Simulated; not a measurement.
# TiTe2, PBE: a self-consistent calculation at fixed positions

Program: an electronic-structure code (development build), plane waves with its own PAW datasets. The cell matches entry 1539677 of the Crystallography Open Database, at 1.045 times its volume per atom.

## Input

Lengths are in Å, energies in eV and positions fractional. Keys for the starting density, mixing and convergence are left out.

```yaml
crystal:
  lattice:
    - [3.82091219, 0.0, 0.0]
    - [-1.91045609, 3.30901144, 0.0]
    - [0.0, 0.0, 6.62291446]
  atoms:
    - { symbol: Ti, position: [0.0, 0.0, 0.0], spin: 1, spin_axis: [1.0, 0.0, 0.0] }
    - { symbol: Te, position: [0.3333, 0.6667, 0.25] }
    - { symbol: Te, position: [0.6667, 0.3333, 0.75] }
kpoints:
  mp_grid: { grid: [5, 5, 3], shift: [0.0, 0.0, 0.0] }
magnetization:
  noncollinear: true
  spin_orbit: false
  spin_spiral: { q: [0.25, 0.0, 0.0] }
scf:
  occupations: { method: fermi_dirac }
hamiltonian:
  pseudopotentials: { kind: paw }
  xc: pbe
basis:
  ecutwfc: 420
```

## Result

- Free energy: -16461.6894 eV per cell, -5487.2298 eV per atom (its zero depends on the PAW datasets)
- Energy extrapolated to zero smearing: -16461.6643 eV per cell
- Valence electrons: 44
- k-points at the start of the run: 38
- Spin: spinor wavefunctions, with every site's spin moment under 0.01 μB

Electrons near each atom are the smooth valence density's integral over a sphere (radii in Å: Ti 1.40, Te 1.40). The spheres may overlap, only waves up to 11 Å⁻¹ are summed, and the values aren't ionic charges.

| Atom | Electrons |
|---|---|
| Ti 1 | 10.85 |
| Te 2 | 14.16 |
| Te 3 | 14.16 |

Long-wave Fourier components of the smooth valence density, as its integral over the cell times exp(-iG·r), in electrons:

| h k l | d, Å | Re | Im |
|---|---|---|---|
| 0 0 1 | 6.623 | 10.6 | 0.00 |
| 0 0 2 | 3.312 | -12.6 | 0.00 |
| 0 1 0 | 3.309 | -2.37 | 0.00 |
| 1 0 0 | 3.309 | -2.37 | 0.00 |
| 1 -1 0 | 3.309 | -2.38 | 0.00 |
| 0 1 1 | 2.960 | 23.2 | 0.00 |
| 0 1 -1 | 2.960 | -8.94 | 0.00 |
| 1 0 1 | 2.960 | -8.93 | 0.00 |
| 1 0 -1 | 2.960 | 23.2 | 0.00 |
| 1 -1 1 | 2.960 | 23.2 | 0.00 |
| 1 -1 -1 | 2.960 | -8.94 | 0.00 |
| 0 1 2 | 2.341 | 13.0 | 0.00 |
| 0 1 -2 | 2.341 | 13.0 | 0.00 |
| 1 0 2 | 2.341 | 13.0 | 0.00 |

This state isn't known to be the ground state.
